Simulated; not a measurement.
# Si2Ca, a composed functional: a self-consistent calculation at fixed positions

Program: an electronic-structure code (development build), plane waves with its own PAW datasets. The cell is a known structure type with other elements put in, then strained and with its atoms displaced. It was generated, and needn't be a real material.

## Input

Lengths are in Å, energies in eV and positions fractional. Keys for the starting density, mixing and convergence are left out.

```yaml
crystal:
  lattice:
    - [0.004243, 3.469242, -0.003418]
    - [3.460461, 0.004243, -0.001536]
    - [1.734223, 1.740906, -4.204811]
  atoms:
    - { symbol: Si, position: [0.37177, 0.306341, 0.352876] }
    - { symbol: Si, position: [0.685842, 0.669785, 0.677812] }
    - { symbol: Ca, position: [0.002222, 0.022916, 0.986493] }
kpoints:
  mp_grid: { grid: [3, 3, 3], shift: [0, 0, 0] }
magnetization:
  spin_polarized: false
scf:
  occupations: { method: fermi_dirac }
hamiltonian:
  pseudopotentials: { kind: paw }
  xc: { preset: r2scan0, exx: 0.287 }
basis:
  ecutwfc: 500
```

## Result

The hybrid ran on the mesh above. Its free energy and density were then corrected to a 6×6×4 mesh, by adding the change that an r2SCAN run showed between the two meshes.

- Free energy: -3097.0179 eV per cell, -1032.3393 eV per atom (its zero depends on the PAW datasets)
- Valence electrons: 18
- k-points at the start of the run: 14
- Spin: not polarised

Electrons near each atom are the smooth valence density's integral over a sphere (radii in Å: Si 1.40, Ca 1.40). The spheres may overlap, only waves up to 11 Å⁻¹ are summed, and the values aren't ionic charges.

| Atom | Electrons |
|---|---|
| Si 1 | 3.28 |
| Si 2 | 3.32 |
| Ca 3 | 8.88 |

Long-wave Fourier components of the smooth valence density, as its integral over the cell times exp(-iG·r), in electrons:

| h k l | d, Å | Re | Im |
|---|---|---|---|
| 0 0 1 | 4.202 | 4.90 | 0.86 |
| 1 0 1 | 3.209 | 4.92 | 0.75 |
| 1 0 0 | 3.204 | 4.56 | 0.20 |
| 0 1 1 | 3.201 | 4.51 | -0.33 |
| 0 1 0 | 3.199 | 4.84 | -0.94 |
| 1 1 1 | 2.453 | 5.47 | -0.52 |
| 1 -1 0 | 2.447 | 5.39 | 0.36 |
| 1 0 2 | 2.182 | 4.27 | 0.46 |
| 0 1 2 | 2.178 | 4.33 | 0.05 |
| 1 0 -1 | 2.178 | 4.28 | -0.42 |
| 0 1 -1 | 2.176 | 4.21 | -0.83 |
| 1 1 2 | 2.120 | 3.86 | 0.04 |
| 1 1 0 | 2.117 | 3.82 | -0.62 |
| 1 -1 1 | 2.115 | 3.78 | 0.82 |

This state isn't known to be the ground state.
